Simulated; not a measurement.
# Be4Cu4, r2SCAN: a self-consistent calculation at fixed positions

Program: an electronic-structure code (development build), plane waves with its own PAW datasets. The cell is disordered. It was generated, and needn't be a real material.

## Input

Lengths are in Å, energies in eV and positions fractional. Keys for the starting density, mixing and convergence are left out.

```yaml
crystal:
  lattice:
    - [4.561686, 1.018214, 0.210399]
    - [-0.184488, 4.286315, 0.093731]
    - [0.222616, 0.234254, 4.312646]
  atoms:
    - { symbol: Be, position: [0.545835, 0.581294, 0.075901] }
    - { symbol: Be, position: [0.293627, 0.582764, 0.476143] }
    - { symbol: Be, position: [0.366367, 0.023959, 0.960145] }
    - { symbol: Be, position: [0.141728, 0.150644, 0.360847] }
    - { symbol: Cu, position: [0.591304, 0.121809, 0.496299] }
    - { symbol: Cu, position: [0.82254, 0.57256, 0.583911] }
    - { symbol: Cu, position: [0.843027, 0.132347, 0.974039] }
    - { symbol: Cu, position: [0.076866, 0.582025, 0.046306] }
kpoints:
  mp_grid: { grid: [4, 4, 4], shift: [0.0, 0.5, 0.0] }
magnetization:
  spin_polarized: false
scf:
  occupations: { method: fermi_dirac }
  lower_state_search: "off"
hamiltonian:
  pseudopotentials: { kind: paw }
  xc: r2scan
basis:
  ecutwfc: 500
```

## Result

- Free energy: -26895.9123 eV per cell, -3361.9890 eV per atom (its zero depends on the PAW datasets)
- Energy extrapolated to zero smearing: -26895.8722 eV per cell
- Valence electrons: 84
- k-points at the start of the run: 32
- Spin: not polarised

Electrons near each atom are the smooth valence density's integral over a sphere (radii in Å: Be 1.31, Cu 1.40). The spheres may overlap, only waves up to 11 Å⁻¹ are summed, and the values aren't ionic charges.

| Atom | Electrons |
|---|---|
| Be 1 | 2.19 |
| Be 2 | 2.14 |
| Be 3 | 2.10 |
| Be 4 | 2.14 |
| Cu 5 | 18.91 |
| Cu 6 | 18.89 |
| Cu 7 | 18.91 |
| Cu 8 | 18.98 |

Long-wave Fourier components of the smooth valence density, as the integral over the cell of the density times exp(-iG·r), in electrons:

| h k l | d, Å | Re | Im |
|---|---|---|---|
| 1 0 0 | 4.584 | 15.9 | 27.7 |
| 0 0 1 | 4.293 | 1.62 | 4.59 |
| 0 1 0 | 4.217 | -6.36 | -8.20 |
| 1 1 0 | 3.406 | -8.56 | 19.6 |
| 1 0 1 | 3.295 | 15.8 | -12.5 |
| 0 1 1 | 3.097 | -1.04 | -0.35 |
| 1 0 -1 | 2.994 | 36.6 | -14.2 |
| 0 1 -1 | 2.928 | -1.40 | 2.36 |
| 1 -1 0 | 2.870 | -31.2 | -3.38 |
| 1 1 1 | 2.833 | 26.5 | 5.27 |
| 1 1 -1 | 2.529 | 11.1 | 7.52 |
| 1 -1 1 | 2.410 | 1.64 | 28.5 |
| 1 -1 -1 | 2.362 | -7.21 | 21.9 |
| 2 0 0 | 2.292 | -0.33 | -0.27 |

This state isn't known to be the ground state.
